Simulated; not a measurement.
# LaRh2Si2, r2SCAN: a self-consistent calculation at fixed positions

Program: an electronic-structure code (development build), plane waves with its own PAW datasets. The cell is a crystal's, with a point defect. It was generated, and needn't be a real material.

## Input

Lengths are in Å, energies in eV and positions fractional. Keys for the starting density, mixing and convergence are left out.

```yaml
crystal:
  lattice:
    - [-0.022441, 4.165957, -0.021237]
    - [4.135049, -0.022441, 0.05415]
    - [1.989611, 2.097914, -5.063399]
  atoms:
    - { symbol: La, position: [0.003232, 0.001996, 0.004315] }
    - { symbol: Rh, position: [0.750522, 0.253819, 0.499709] }
    - { symbol: Rh, position: [0.245472, 0.75305, 0.491026] }
    - { symbol: Si, position: [0.388668, 0.375961, 0.229377] }
    - { symbol: Si, position: [0.654216, 0.643359, 0.751551] }
kpoints:
  mp_grid: { grid: [5, 5, 4], shift: [0.0, 0.5, 0.5] }
magnetization:
  spin_polarized: false
scf:
  occupations: { method: fermi_dirac }
  lower_state_search: "off"
hamiltonian:
  pseudopotentials: { kind: paw }
  xc: r2scan
basis:
  ecutwfc: 500
```

## Result

- Free energy: -20378.7537 eV per cell, -4075.7507 eV per atom (its zero depends on the PAW datasets)
- Energy extrapolated to zero smearing: -20378.7141 eV per cell
- Valence electrons: 53
- k-points at the start of the run: 50
- Spin: not polarised

Electrons near each atom are the smooth valence density's integral over a sphere (radii in Å: La 1.40, Rh 1.40, Si 1.40). The spheres may overlap, only waves up to 11 Å⁻¹ are summed, and the values aren't ionic charges.

| Atom | Electrons |
|---|---|
| La 1 | 8.25 |
| Rh 2 | 16.46 |
| Rh 3 | 16.48 |
| Si 4 | 3.72 |
| Si 5 | 3.79 |

Long-wave Fourier components of the smooth valence density, as the integral over the cell of the density times exp(-iG·r), in electrons:

| h k l | d, Å | Re | Im |
|---|---|---|---|
| 0 0 1 | 5.078 | -20.9 | -1.01 |
| 1 0 1 | 3.868 | 1.67 | -0.09 |
| 0 1 0 | 3.864 | 3.19 | 0.08 |
| 1 0 0 | 3.841 | 3.64 | 0.23 |
| 0 1 1 | 3.794 | 3.49 | -0.21 |
| 1 -1 0 | 2.950 | -15.3 | -0.93 |
| 1 1 1 | 2.919 | -15.3 | -0.94 |
| 0 1 -1 | 2.654 | 3.63 | -0.05 |
| 1 0 2 | 2.640 | 5.20 | -0.15 |
| 1 0 -1 | 2.615 | 4.14 | -0.16 |
| 0 1 2 | 2.586 | 2.57 | -0.19 |
| 1 -1 1 | 2.580 | 21.5 | 1.08 |
| 1 1 0 | 2.543 | 21.0 | -0.21 |
| 0 0 2 | 2.539 | 19.7 | 0.75 |

This state isn't known to be the ground state.
